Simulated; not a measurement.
# H4Sr2, r2SCAN: a self-consistent calculation at fixed positions

Program: an electronic-structure code (development build), plane waves with its own PAW datasets. The cell is a known structure type with other elements put in, then strained and with its atoms displaced. It was generated, and needn't be a real material.

## Input

Lengths are in Å, energies in eV and positions fractional. Keys for the starting density, mixing and convergence are left out.

```yaml
crystal:
  lattice:
    - [3.321132, 2.196867, 0.011008]
    - [3.412163, -2.340408, -0.082067]
    - [2.247885, -0.199225, -7.379422]
  atoms:
    - { symbol: H, position: [0.432897, 0.133082, 0.939622] }
    - { symbol: H, position: [0.914782, 0.540937, 0.56041] }
    - { symbol: H, position: [0.541191, 0.885625, 0.071658] }
    - { symbol: H, position: [0.101912, 0.477098, 0.425745] }
    - { symbol: Sr, position: [0.199496, 0.79075, 0.768763] }
    - { symbol: Sr, position: [0.814399, 0.180112, 0.270965] }
kpoints:
  mp_grid: { grid: [5, 5, 3], shift: [0.0, 0.5, 0.0] }
magnetization:
  spin_polarized: false
scf:
  occupations: { method: fermi_dirac }
  lower_state_search: "off"
hamiltonian:
  pseudopotentials: { kind: paw }
  xc: r2scan
basis:
  ecutwfc: 500
```

## Result

- Free energy: -7173.5070 eV per cell, -1195.5845 eV per atom (its zero depends on the PAW datasets)
- Energy extrapolated to zero smearing: -7173.4861 eV per cell
- Valence electrons: 24
- k-points at the start of the run: 38
- Spin: not polarised

Electrons near each atom are the smooth valence density's integral over a sphere (radii in Å: H 0.66, Sr 1.40). The spheres may overlap, only waves up to 11 Å⁻¹ are summed, and the values aren't ionic charges.

| Atom | Electrons |
|---|---|
| H 1 | 0.61 |
| H 2 | 0.60 |
| H 3 | 0.59 |
| H 4 | 0.62 |
| Sr 5 | 7.97 |
| Sr 6 | 7.97 |

Long-wave Fourier components of the smooth valence density, as the integral over the cell of the density times exp(-iG·r), in electrons:

| h k l | d, Å | Re | Im |
|---|---|---|---|
| 0 0 1 | 7.351 | -0.09 | -0.13 |
| 0 1 0 | 3.751 | 3.32 | 0.40 |
| 0 0 2 | 3.675 | -9.12 | 2.83 |
| 0 1 1 | 3.666 | -7.76 | 0.20 |
| 1 0 0 | 3.655 | 3.68 | -0.35 |
| 1 0 1 | 3.470 | 7.14 | -1.76 |
| 1 1 1 | 3.331 | -0.21 | -0.09 |
| 1 1 0 | 3.209 | 6.97 | 0.63 |
| 1 0 -1 | 3.106 | -11.1 | -0.85 |
| 0 1 -1 | 3.090 | 10.5 | 1.72 |
| 0 1 2 | 2.952 | -1.91 | 0.26 |
| 1 1 2 | 2.885 | -11.3 | 1.86 |
| 1 0 2 | 2.792 | -1.93 | 0.97 |
| 1 1 -1 | 2.663 | 0.08 | -0.18 |

This state isn't known to be the ground state.
